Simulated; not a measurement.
# F2K4, B3LYP5: a self-consistent calculation at fixed positions

Program: an electronic-structure code (development build), plane waves with its own PAW datasets. The system is an isolated atom, molecule or cluster in a periodic box.

## Input

Lengths are in Å, energies in eV and positions fractional. Keys for the starting density, mixing and convergence are left out.

```yaml
crystal:
  lattice:
    - [13.244102, 0.0, 0.0]
    - [0.0, 13.244102, 0.0]
    - [0.0, 0.0, 13.244102]
  atoms:
    - { symbol: F, position: [0.5, 0.5, 0.5] }
    - { symbol: K, position: [0.392328406, 0.381724948, 0.388251587] }
    - { symbol: K, position: [0.382689802, 0.610851356, 0.611748413] }
    - { symbol: K, position: [0.607671594, 0.381724948, 0.611748413] }
    - { symbol: K, position: [0.617310198, 0.610851356, 0.388251587] }
    - { symbol: F, position: [0.724981793, 0.492576304, 0.5] }
kpoints:
  mp_grid: { grid: [1, 1, 1], shift: [0, 0, 0] }
magnetization:
  spin_polarized: false
scf:
  occupations: { method: fermi_dirac }
hamiltonian:
  pseudopotentials: { kind: paw }
  xc: b3lyp5
basis:
  ecutwfc: 420
```

## Result

- Free energy: -7790.4374 eV per cell, -1298.4062 eV per atom (its zero depends on the PAW datasets)
- Valence electrons: 50
- k-points at the start of the run: 1
- Spin: not polarised

Electrons near each atom are the smooth valence density's integral over a sphere (radii in Å: F 0.96, K 1.40). The spheres may overlap, only waves up to 11 Å⁻¹ are summed, and the values aren't ionic charges.

| Atom | Electrons |
|---|---|
| F 1 | 6.70 |
| K 2 | 7.80 |
| K 3 | 7.80 |
| K 4 | 7.81 |
| K 5 | 7.80 |
| F 6 | 6.67 |

Long-wave Fourier components of the smooth valence density, as its integral over the cell times exp(-iG·r), in electrons:

| h k l | d, Å | Re | Im |
|---|---|---|---|
| 0 0 1 | 13.244 | -40.4 | 0.01 |
| 0 1 0 | 13.244 | -40.0 | -0.96 |
| 1 0 0 | 13.244 | -34.0 | 6.93 |
| 0 1 1 | 9.365 | 33.0 | 0.79 |
| 0 1 -1 | 9.365 | 33.2 | 0.81 |
| 1 0 1 | 9.365 | 27.5 | -7.06 |
| 1 0 -1 | 9.365 | 26.6 | -7.07 |
| 1 1 0 | 9.365 | 27.1 | -6.15 |
| 1 -1 0 | 9.365 | 26.4 | -7.96 |
| 1 1 1 | 7.646 | -22.6 | 14.8 |
| 1 1 -1 | 7.646 | -21.6 | -2.03 |
| 1 -1 1 | 7.646 | -22.0 | -0.66 |
| 1 -1 -1 | 7.646 | -20.9 | 16.2 |
| 0 0 2 | 6.622 | 19.3 | -0.01 |

This state isn't known to be the ground state.
